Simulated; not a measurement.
# BrI2NLi6, r2SCAN: a self-consistent calculation at fixed positions

Program: an electronic-structure code (development build), plane waves with its own PAW datasets. The cell is strained, with displaced atoms. It was generated, and needn't be a real material.

## Input

Lengths are in Å, energies in eV and positions fractional. Keys for the starting density, mixing and convergence are left out.

```yaml
crystal:
  lattice:
    - [0.149657, 4.663173, 4.616684]
    - [4.79978, 0.021243, 4.745098]
    - [4.672987, 4.664793, 0.148036]
  atoms:
    - { symbol: Br, position: [0.984281, 0.012238, 0.012622] }
    - { symbol: I, position: [0.751802, 0.751902, 0.738628] }
    - { symbol: I, position: [0.264689, 0.238917, 0.258714] }
    - { symbol: "N", position: [0.497909, 0.510623, 0.48839] }
    - { symbol: Li, position: [0.689041, 0.297671, 0.679375] }
    - { symbol: Li, position: [0.689293, 0.317423, 0.30097] }
    - { symbol: Li, position: [0.312328, 0.693934, 0.305602] }
    - { symbol: Li, position: [0.31167, 0.683038, 0.680611] }
    - { symbol: Li, position: [0.67679, 0.677755, 0.326069] }
    - { symbol: Li, position: [0.318508, 0.318129, 0.680771] }
kpoints:
  mp_grid: { grid: [4, 4, 4], shift: [0.0, 0.5, 0.5] }
magnetization:
  spin_polarized: false
scf:
  occupations: { method: fermi_dirac }
  lower_state_search: "off"
hamiltonian:
  pseudopotentials: { kind: paw }
  xc: r2scan
basis:
  ecutwfc: 500
```

## Result

- Free energy: -19473.7615 eV per cell, -1947.3762 eV per atom (its zero depends on the PAW datasets)
- Energy extrapolated to zero smearing: -19473.7615 eV per cell
- Valence electrons: 64
- k-points at the start of the run: 32
- Spin: not polarised

Electrons near each atom are the smooth valence density's integral over a sphere (radii in Å: Br 1.40, I 1.40, N 1.02, Li 1.40). The spheres may overlap, only waves up to 11 Å⁻¹ are summed, and the values aren't ionic charges.

| Atom | Electrons |
|---|---|
| Br 1 | 6.12 |
| I 2 | 15.12 |
| I 3 | 15.12 |
| N 4 | 5.18 |
| Li 5 | 3.23 |
| Li 6 | 3.27 |
| Li 7 | 3.42 |
| Li 8 | 3.47 |
| Li 9 | 3.85 |
| Li 10 | 3.44 |

Long-wave Fourier components of the smooth valence density, as its integral over the cell times exp(-iG·r), in electrons:

| h k l | d, Å | Re | Im |
|---|---|---|---|
| 1 1 1 | 5.480 | -3.73 | -0.71 |
| 0 1 0 | 5.447 | -3.87 | -0.12 |
| 0 0 1 | 5.251 | -7.01 | -0.97 |
| 1 0 0 | 5.249 | -6.33 | 0.52 |
| 0 1 1 | 4.655 | -11.3 | -1.63 |
| 1 0 1 | 4.653 | -11.2 | 1.76 |
| 1 1 0 | 4.601 | -11.0 | 0.46 |
| 1 2 1 | 3.374 | 28.8 | -0.19 |
| 1 1 2 | 3.299 | 28.0 | -0.88 |
| 1 -1 0 | 3.283 | 27.5 | -0.73 |
| 2 1 1 | 3.278 | 28.0 | -1.20 |
| 0 1 -1 | 3.265 | 27.7 | -0.37 |
| 1 0 -1 | 3.179 | 27.2 | -1.05 |
| 1 2 2 | 2.856 | -2.60 | -0.55 |

This state isn't known to be the ground state.
